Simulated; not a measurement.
# IrLa2Sb8, r2SCAN: a self-consistent calculation at fixed positions

Program: an electronic-structure code (development build), plane waves with its own PAW datasets. The cell is a known structure type with other elements put in, then strained and with its atoms displaced. It was generated, and needn't be a real material.

## Input

Lengths are in Å, energies in eV and positions fractional. Keys for the starting density, mixing and convergence are left out.

```yaml
crystal:
  lattice:
    - [4.751221, -0.06375, -0.017557]
    - [-0.06375, 4.78939, 0.019503]
    - [-0.045934, 0.051024, 12.692751]
  atoms:
    - { symbol: Ir, position: [0.997732, 0.003134, 0.495582] }
    - { symbol: La, position: [0.00552, 0.003841, 0.811016] }
    - { symbol: La, position: [0.009433, 0.007797, 0.198931] }
    - { symbol: Sb, position: [0.505576, 0.994709, 0.000938] }
    - { symbol: Sb, position: [0.003413, 0.504999, 0.999033] }
    - { symbol: Sb, position: [6.1e-05, 0.506911, 0.611585] }
    - { symbol: Sb, position: [0.498292, 0.991783, 0.615657] }
    - { symbol: Sb, position: [0.011736, 0.498835, 0.377297] }
    - { symbol: Sb, position: [0.496035, 0.972256, 0.378857] }
    - { symbol: Sb, position: [0.476652, 0.49239, 0.796041] }
    - { symbol: Sb, position: [0.499551, 0.504106, 0.194698] }
kpoints:
  mp_grid: { grid: [4, 4, 2], shift: [0.0, 0.0, 0.5] }
magnetization:
  spin_polarized: false
scf:
  occupations: { method: fermi_dirac }
  lower_state_search: "off"
hamiltonian:
  pseudopotentials: { kind: paw }
  xc: r2scan
basis:
  ecutwfc: 500
```

## Result

- Free energy: -76474.7527 eV per cell, -6952.2502 eV per atom (its zero depends on the PAW datasets)
- Energy extrapolated to zero smearing: -76474.6469 eV per cell
- Valence electrons: 159
- k-points at the start of the run: 16
- Spin: not polarised

Electrons near each atom are the smooth valence density's integral over a sphere (radii in Å: Ir 1.40, La 1.40, Sb 1.40). The spheres may overlap, only waves up to 11 Å⁻¹ are summed, and the values aren't ionic charges.

| Atom | Electrons |
|---|---|
| Ir 1 | 16.01 |
| La 2 | 8.20 |
| La 3 | 8.22 |
| Sb 4 | 13.05 |
| Sb 5 | 13.05 |
| Sb 6 | 13.10 |
| Sb 7 | 13.10 |
| Sb 8 | 13.13 |
| Sb 9 | 13.14 |
| Sb 10 | 13.09 |
| Sb 11 | 13.09 |

Long-wave Fourier components of the smooth valence density, as its integral over the cell times exp(-iG·r), in electrons:

| h k l | d, Å | Re | Im |
|---|---|---|---|
| 0 0 1 | 12.692 | -14.1 | -1.53 |
| 0 0 2 | 6.346 | 12.0 | 0.70 |
| 0 1 0 | 4.788 | 3.71 | 2.79 |
| 1 0 0 | 4.750 | 3.91 | -3.38 |
| 0 1 1 | 4.492 | -14.4 | -1.87 |
| 0 1 -1 | 4.468 | -16.9 | -0.96 |
| 1 0 -1 | 4.459 | -16.6 | 0.93 |
| 1 0 1 | 4.438 | -15.2 | -0.59 |
| 0 0 3 | 4.231 | 7.33 | 0.51 |
| 0 1 2 | 3.837 | 20.0 | 2.94 |
| 1 0 -2 | 3.816 | 19.2 | -0.57 |
| 0 1 -2 | 3.808 | 20.7 | -0.52 |
| 1 0 2 | 3.790 | 22.5 | 4.57 |
| 1 -1 0 | 3.418 | -18.2 | 4.32 |

This state isn't known to be the ground state.
